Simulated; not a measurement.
# CrO3Bi, PBE: a self-consistent calculation at fixed positions

Program: an electronic-structure code (development build), plane waves with its own PAW datasets. The cell is a known structure type with other elements put in, at an estimated volume. It was generated, and needn't be a real material.

## Input

Lengths are in Å, energies in eV and positions fractional. Keys for the starting density, mixing and convergence are left out.

```yaml
crystal:
  lattice:
    - [4.05078818, 0.0, 0.0]
    - [0.0, 4.05078818, 0.0]
    - [0.0, 0.0, 4.05078818]
  atoms:
    - { symbol: Cr, position: [0.0, 0.0, 0.0], spin: 3.0 }
    - { symbol: O, position: [0.5, 0.0, 0.0] }
    - { symbol: O, position: [0.0, 0.5, 0.0] }
    - { symbol: O, position: [0.0, 0.0, 0.5] }
    - { symbol: Bi, position: [0.5, 0.5, 0.5] }
kpoints:
  mp_grid: { grid: [5, 5, 5], shift: [0.0, 0.0, 0.0] }
magnetization:
  spin_polarized: true
scf:
  occupations: { method: fermi_dirac, width: 0.0184 }
hamiltonian:
  pseudopotentials: { kind: paw }
  xc: pbe
basis:
  ecutwfc: 420
```

## Result

- Free energy: -17475.7307 eV per cell, -3495.1461 eV per atom (its zero depends on the PAW datasets)
- Energy extrapolated to zero smearing: -17475.7301 eV per cell
- Valence electrons: 47
- k-points at the start of the run: 10
- Spin: collinear
- Total spin moment of the cell: about 2.9 μB

Electrons near each atom are the smooth valence density's integral over a sphere (radii in Å: Cr 1.40, O 0.95, Bi 1.40). The spheres may overlap, only waves up to 11 Å⁻¹ are summed, and the values aren't ionic charges. The spin moments are the program's own, from other spheres that don't overlap.

| Atom | Electrons | Spin moment, μB |
|---|---|---|
| Cr 1 | 13.76 | 2.31 |
| O 2 | 5.59 | 0.01 |
| O 3 | 5.59 | 0.01 |
| O 4 | 5.59 | 0.01 |
| Bi 5 | 12.33 | 0.07 |

Long-wave Fourier components of the smooth valence density, as the integral over the cell of the density times exp(-iG·r), in electrons:

| h k l | d, Å | Re | Im |
|---|---|---|---|
| 0 0 1 | 4.051 | 6.01 | 0.00 |
| 0 1 0 | 4.051 | 6.01 | 0.00 |
| 1 0 0 | 4.051 | 6.01 | 0.00 |
| 0 1 1 | 2.864 | 12.0 | 0.00 |
| 0 1 -1 | 2.864 | 12.0 | 0.00 |
| 1 0 1 | 2.864 | 12.0 | 0.00 |
| 1 0 -1 | 2.864 | 12.0 | 0.00 |
| 1 1 0 | 2.864 | 12.0 | 0.00 |
| 1 -1 0 | 2.864 | 12.0 | 0.00 |
| 1 1 1 | 2.339 | -8.93 | 0.00 |
| 1 1 -1 | 2.339 | -8.93 | 0.00 |
| 1 -1 1 | 2.339 | -8.93 | 0.00 |
| 1 -1 -1 | 2.339 | -8.93 | 0.00 |
| 0 0 2 | 2.025 | 20.4 | 0.00 |

This state isn't known to be the ground state.
